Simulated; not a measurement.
# Mg16O16, PBE +U: a self-consistent calculation at fixed positions

Program: an electronic-structure code (development build), plane waves with its own PAW datasets. The cell is a crystal's, with a point defect. It was generated, and needn't be a real material.

## Input

Lengths are in Å, energies in eV and positions fractional. Keys for the starting density, mixing and convergence are left out.

```yaml
crystal:
  lattice:
    - [-4.213661, 4.213661, 4.213661]
    - [4.213661, -4.213661, 4.213661]
    - [4.213661, 4.213661, -4.213661]
  atoms:
    - { symbol: Mg, position: [0.987024023, 0.987024023, 0.0] }
    - { symbol: Mg, position: [0.987024023, 0.25, 0.737024023] }
    - { symbol: Mg, position: [0.0, 0.5, 0.5] }
    - { symbol: Mg, position: [0.0, 0.75, 0.25] }
    - { symbol: Mg, position: [0.25, 0.987024023, 0.737024023] }
    - { symbol: Mg, position: [0.25, 0.25, 0.5] }
    - { symbol: Mg, position: [0.25, 0.512975977, 0.262975977] }
    - { symbol: Mg, position: [0.25, 0.75, 0.0] }
    - { symbol: Mg, position: [0.5, 0.0, 0.5] }
    - { symbol: Mg, position: [0.512975977, 0.25, 0.262975977] }
    - { symbol: Mg, position: [0.512975977, 0.512975977, 0.0] }
    - { symbol: Mg, position: [0.5, 0.75, 0.75] }
    - { symbol: Mg, position: [0.75, 0.0, 0.25] }
    - { symbol: Mg, position: [0.75, 0.25, 0.0] }
    - { symbol: Mg, position: [0.75, 0.5, 0.75] }
    - { symbol: Mg, position: [0.75, 0.75, 0.5] }
    - { symbol: O, position: [0.5, 0.5, 0.5] }
    - { symbol: O, position: [0.5, 0.75, 0.25] }
    - { symbol: O, position: [0.5, 0.0, 0.0] }
    - { symbol: O, position: [0.5, 0.25, 0.75] }
    - { symbol: O, position: [0.75, 0.5, 0.25] }
    - { symbol: O, position: [0.75, 0.75, 0.0] }
    - { symbol: O, position: [0.75, 0.0, 0.75] }
    - { symbol: O, position: [0.75, 0.25, 0.5] }
    - { symbol: O, position: [0.0, 0.5, 0.0] }
    - { symbol: O, position: [0.0, 0.75, 0.75] }
    - { symbol: O, position: [0.0, 0.0, 0.5] }
    - { symbol: O, position: [0.0, 0.25, 0.25] }
    - { symbol: O, position: [0.25, 0.5, 0.75] }
    - { symbol: O, position: [0.25, 0.75, 0.5] }
    - { symbol: O, position: [0.25, 0.0, 0.25] }
    - { symbol: O, position: [0.25, 0.25, 0.0], spin: 1.0 }
kpoints:
  mp_grid: { grid: [3, 3, 3], shift: [0.5, 0.5, 0.5] }
magnetization:
  spin_polarized: true
scf:
  occupations: { method: gaussian, width: 0.0498 }
hamiltonian:
  pseudopotentials: { kind: paw }
  xc: pbe
  hubbard:
    projectors: all-electron-ortho-atomic
    sites: [{ species: O, l: p, u_eff: 6.17 }]
basis:
  ecutwfc: 420
total_charge: 1
```

## Result

- Free energy: -39892.6991 eV per cell, -1246.6468 eV per atom (its zero depends on the PAW datasets)
- Energy extrapolated to zero smearing: -39892.6991 eV per cell
- Valence electrons: 255
- k-points at the start of the run: 14 (the crystal's symmetry wasn't imposed)
- Spin: collinear

Electrons near each atom are the smooth valence density's integral over a sphere (radii in Å: Mg 1.40, O 0.95). The spheres may overlap, only waves up to 11 Å⁻¹ are summed, and the values aren't ionic charges. The spin moments are the program's own, from other spheres that don't overlap.

| Atom | Electrons | Spin moment, μB |
|---|---|---|
| Mg 1 | 9.69 | 0.00 |
| Mg 2 | 9.69 | 0.00 |
| Mg 3 | 9.66 | 0.00 |
| Mg 4 | 9.66 | 0.00 |
| Mg 5 | 9.66 | 0.00 |
| Mg 6 | 9.67 | 0.00 |
| Mg 7 | 9.66 | 0.00 |
| Mg 8 | 9.67 | 0.00 |
| Mg 9 | 9.66 | 0.00 |
| Mg 10 | 9.69 | 0.00 |
| Mg 11 | 9.69 | 0.00 |
| Mg 12 | 9.66 | 0.00 |
| Mg 13 | 9.66 | 0.00 |
| Mg 14 | 9.67 | 0.00 |
| Mg 15 | 9.66 | 0.00 |
| Mg 16 | 9.67 | 0.00 |
| O 17 | 5.85 | 0.01 |
| O 18 | 5.85 | 0.01 |
| O 19 | 5.85 | 0.01 |
| O 20 | 5.85 | 0.01 |
| O 21 | 5.86 | 0.00 |
| O 22 | 5.89 | 0.00 |
| O 23 | 5.86 | 0.00 |
| O 24 | 5.89 | 0.00 |
| O 25 | 5.85 | 0.01 |
| O 26 | 5.85 | 0.01 |
| O 27 | 5.85 | 0.01 |
| O 28 | 5.85 | 0.01 |
| O 29 | 5.86 | 0.00 |
| O 30 | 5.89 | 0.00 |
| O 31 | 5.86 | 0.00 |
| O 32 | 5.53 | 0.80 |

Long-wave Fourier components of the smooth valence density, as its integral over the cell times exp(-iG·r), in electrons:

| h k l | d, Å | Re | Im |
|---|---|---|---|
| 0 0 1 | 5.959 | -3.14 | 0.00 |
| 0 1 0 | 5.959 | 0.00 | 3.14 |
| 0 1 -1 | 5.959 | 0.00 | 3.16 |
| 1 0 0 | 5.959 | 0.00 | 3.16 |
| 1 0 -1 | 5.959 | 0.00 | 3.14 |
| 1 -1 0 | 5.959 | -3.14 | 0.00 |
| 1 1 -1 | 4.214 | 0.23 | 0.00 |
| 1 -1 1 | 4.214 | -0.23 | 0.00 |
| 1 -1 -1 | 4.214 | -0.03 | 0.00 |
| 0 1 1 | 3.440 | 0.00 | 2.50 |
| 0 1 -2 | 3.440 | 0.00 | 2.60 |
| 1 0 1 | 3.440 | 0.00 | 2.60 |
| 1 0 -2 | 3.440 | 0.00 | 2.50 |
| 1 -2 0 | 3.440 | 0.00 | -2.50 |

This state isn't known to be the ground state.
